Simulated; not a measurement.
# Se2Mn2, PBE: a self-consistent calculation at fixed positions

Program: an electronic-structure code (development build), plane waves with its own PAW datasets. The cell is a known structure type with other elements put in, at an estimated volume. It was generated, and needn't be a real material.

## Input

Lengths are in Å, energies in eV and positions fractional. Keys for the starting density, mixing and convergence are left out.

```yaml
crystal:
  lattice:
    - [1.842641, 3.191545, 0.0]
    - [-1.842641, 3.191545, 0.0]
    - [0.0, 0.0, 5.583455]
  atoms:
    - { symbol: Se, position: [0.3333, 0.3334, 0.25] }
    - { symbol: Se, position: [0.6666, 0.6667, 0.75] }
    - { symbol: Mn, position: [0.0, 0.0, 0.0], spin: 3.81, spin_axis: [0.0, 0.0, 1.0] }
    - { symbol: Mn, position: [0.0, 0.0, 0.5], spin: 3.81, spin_axis: [0.86603, 0.0, 0.5] }
kpoints:
  mp_grid: { grid: [6, 6, 3], shift: [0.0, 0.0, 0.5] }
magnetization:
  noncollinear: true
  spin_orbit: false
scf:
  occupations: { method: methfessel_paxton, width: 0.0668 }
hamiltonian:
  pseudopotentials: { kind: paw }
  xc: pbe
basis:
  ecutwfc: 420
```

## Result

The moments were held by a constraint that the input above leaves out: spin_locking {"lock_directions": true}.

- Free energy: -18736.8785 eV per cell, -4684.2196 eV per atom (its zero depends on the PAW datasets)
- Energy extrapolated to zero smearing: -18736.8783 eV per cell
- Valence electrons: 62
- k-points at the start of the run: 26
- Spin: spinor wavefunctions
- Total spin moment of the cell: about (3.1, 0.0, 5.4) μB

Electrons near each atom are the smooth valence density's integral over a sphere (radii in Å: Se 1.40, Mn 1.40). The spheres may overlap, only waves up to 11 Å⁻¹ are summed, and the values aren't ionic charges. The spin moments are the program's own, under a smooth weight round each atom that overlaps its neighbours', so an atom can show some of a neighbour's spin and they needn't add up to the total.

| Atom | Electrons | Spin moment (x, y, z), μB |
|---|---|---|
| Se 1 | 15.27 | 0.05, 0.00, 0.08 |
| Se 2 | 15.27 | 0.05, 0.00, 0.08 |
| Mn 3 | 14.50 | 0.01, 0.00, 3.17 |
| Mn 4 | 14.50 | 2.74, 0.00, 1.59 |

Long-wave Fourier components of the smooth valence density, as its integral over the cell times exp(-iG·r), in electrons:

| h k l | d, Å | Re | Im |
|---|---|---|---|
| 0 1 0 | 3.192 | 10.2 | 0.00 |
| 1 0 0 | 3.192 | 10.2 | 0.00 |
| 1 1 0 | 3.192 | 10.3 | 0.00 |
| 0 0 2 | 2.792 | -0.96 | 0.00 |
| 0 1 1 | 2.771 | -17.8 | 0.01 |
| 0 1 -1 | 2.771 | 17.8 | -0.01 |
| 1 0 1 | 2.771 | -17.8 | -0.01 |
| 1 0 -1 | 2.771 | 17.8 | 0.01 |
| 1 1 1 | 2.771 | 17.9 | 0.00 |
| 1 1 -1 | 2.771 | -17.9 | 0.00 |
| 0 1 2 | 2.101 | 23.9 | 0.00 |
| 0 1 -2 | 2.101 | 23.9 | 0.00 |
| 1 0 2 | 2.101 | 23.9 | 0.00 |
| 1 0 -2 | 2.101 | 23.9 | 0.00 |
